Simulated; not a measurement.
# AlLu, a composed functional: a self-consistent calculation at fixed positions

Program: an electronic-structure code (development build), plane waves with its own PAW datasets. The cell is a known structure type with other elements put in, at an estimated volume. It was generated, and needn't be a real material.

## Input

Lengths are in Å, energies in eV and positions fractional. Keys for the starting density, mixing and convergence are left out.

```yaml
crystal:
  lattice:
    - [0.0, 2.552402, 2.552402]
    - [2.552402, 0.0, 2.552402]
    - [2.552402, 2.552402, 0.0]
  atoms:
    - { symbol: Al, position: [0.5, 0.5, 0.5] }
    - { symbol: Lu, position: [0.0, 0.0, 0.0] }
kpoints:
  mp_grid: { grid: [4, 4, 4], shift: [0, 0, 0] }
magnetization:
  spin_polarized: false
scf:
  occupations: { method: methfessel_paxton, width: 0.2378 }
hamiltonian:
  pseudopotentials: { kind: paw }
  xc: { preset: r2scan0, exx: 0.229 }
basis:
  ecutwfc: 500
```

## Result

The hybrid ran on the mesh above. Its free energy and density were then corrected to a 6×6×6 mesh, by adding the change that an r2SCAN run showed between the two meshes.

- Free energy: -15277.4016 eV per cell, -7638.7008 eV per atom (its zero depends on the PAW datasets)
- Valence electrons: 28
- k-points at the start of the run: 8
- Spin: not polarised

Electrons near each atom are the smooth valence density's integral over a sphere (radii in Å: Al 1.40, Lu 1.40). The spheres may overlap, only waves up to 11 Å⁻¹ are summed, and the values aren't ionic charges.

| Atom | Electrons |
|---|---|
| Al 1 | 2.69 |
| Lu 2 | 23.43 |

Long-wave Fourier components of the smooth valence density, as its integral over the cell times exp(-iG·r), in electrons:

| h k l | d, Å | Re | Im |
|---|---|---|---|
| 0 0 1 | 2.947 | 16.6 | 0.00 |
| 0 1 0 | 2.947 | 16.6 | 0.00 |
| 1 0 0 | 2.947 | 16.6 | 0.00 |
| 1 1 1 | 2.947 | 16.6 | 0.00 |
| 0 1 1 | 2.552 | 15.6 | 0.00 |
| 1 0 1 | 2.552 | 15.6 | 0.00 |
| 1 1 0 | 2.552 | 15.6 | 0.00 |
| 0 1 -1 | 1.805 | 11.1 | 0.00 |
| 1 0 -1 | 1.805 | 11.1 | 0.00 |
| 1 1 2 | 1.805 | 11.1 | 0.00 |
| 1 2 1 | 1.805 | 11.1 | 0.00 |
| 1 -1 0 | 1.805 | 11.1 | 0.00 |
| 2 1 1 | 1.805 | 11.1 | 0.00 |
| 0 1 2 | 1.539 | 9.09 | 0.00 |

This state isn't known to be the ground state.
